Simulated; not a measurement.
# Rb4Sb2O8Li2, r2SCAN: a self-consistent calculation at fixed positions

Program: an electronic-structure code (development build), plane waves with its own PAW datasets. The cell is a known structure type with other elements put in, at an estimated volume. It was generated, and needn't be a real material.

## Input

Lengths are in Å, energies in eV and positions fractional. Keys for the starting density, mixing and convergence are left out.

```yaml
crystal:
  lattice:
    - [5.912347, 0.0, 0.0]
    - [2.956173, -5.947388, 0.0]
    - [0.0, 0.0, -8.048348]
  atoms:
    - { symbol: Rb, position: [0.3959, 0.2082, 0.0] }
    - { symbol: Rb, position: [0.6041, 0.7918, 0.5] }
    - { symbol: Sb, position: [0.3104, 0.3792, 0.5551] }
    - { symbol: Sb, position: [0.6896, 0.6208, 0.0551] }
    - { symbol: O, position: [0.1679, 0.6642, 0.5228] }
    - { symbol: O, position: [0.8321, 0.3358, 0.0228] }
    - { symbol: Rb, position: [0.9422, 0.1156, 0.3465] }
    - { symbol: Rb, position: [0.0578, 0.8844, 0.8465] }
    - { symbol: O, position: [0.3682, 0.2636, 0.3581] }
    - { symbol: O, position: [0.6318, 0.7364, 0.8581] }
    - { symbol: Li, position: [0.7935, 0.413, 0.7676] }
    - { symbol: Li, position: [0.2065, 0.587, 0.2676] }
    - { symbol: O, position: [0.1182, 0.2922, 0.6604] }
    - { symbol: O, position: [0.8818, 0.7078, 0.1604] }
    - { symbol: O, position: [0.5896, 0.2922, 0.6604] }
    - { symbol: O, position: [0.4104, 0.7078, 0.1604] }
kpoints:
  mp_grid: { grid: [4, 3, 3], shift: [0.0, 0.5, 0.0] }
magnetization:
  spin_polarized: false
scf:
  occupations: { method: fermi_dirac }
  lower_state_search: "off"
hamiltonian:
  pseudopotentials: { kind: paw }
  xc: r2scan
basis:
  ecutwfc: 500
```

## Result

- Free energy: -31072.1144 eV per cell, -1942.0071 eV per atom (its zero depends on the PAW datasets)
- Energy extrapolated to zero smearing: -31072.1144 eV per cell
- Valence electrons: 120
- k-points at the start of the run: 14
- Spin: not polarised

Electrons near each atom are the smooth valence density's integral over a sphere (radii in Å: Rb 1.40, Sb 1.40, O 0.95, Li 1.40). The spheres may overlap, only waves up to 11 Å⁻¹ are summed, and the values aren't ionic charges.

| Atom | Electrons |
|---|---|
| Rb 1 | 7.47 |
| Rb 2 | 7.47 |
| Sb 3 | 15.94 |
| Sb 4 | 15.94 |
| O 5 | 5.90 |
| O 6 | 5.90 |
| Rb 7 | 7.46 |
| Rb 8 | 7.46 |
| O 9 | 5.88 |
| O 10 | 5.88 |
| Li 11 | 3.57 |
| Li 12 | 3.57 |
| O 13 | 5.90 |
| O 14 | 5.90 |
| O 15 | 5.90 |
| O 16 | 5.90 |

Long-wave Fourier components of the smooth valence density, as its integral over the cell times exp(-iG·r), in electrons:

| h k l | d, Å | Re | Im |
|---|---|---|---|
| 0 1 0 | 5.947 | -21.0 | 0.00 |
| 1 1 0 | 5.294 | -8.98 | 0.00 |
| 1 0 0 | 5.294 | -8.98 | 0.00 |
| 0 1 1 | 4.783 | 9.06 | 16.2 |
| 0 1 -1 | 4.783 | -9.06 | 16.2 |
| 1 0 1 | 4.423 | 2.52 | 25.4 |
| 1 0 -1 | 4.423 | -2.52 | 25.4 |
| 1 1 1 | 4.423 | -2.52 | -25.4 |
| 1 1 -1 | 4.423 | 2.52 | -25.4 |
| 0 0 2 | 4.024 | 18.0 | -13.9 |
| 0 1 2 | 3.333 | -9.71 | 19.9 |
| 0 1 -2 | 3.333 | -9.71 | -19.9 |
| 1 2 0 | 3.293 | 21.5 | 0.00 |
| 1 -1 0 | 3.293 | 21.5 | 0.00 |

This state isn't known to be the ground state.
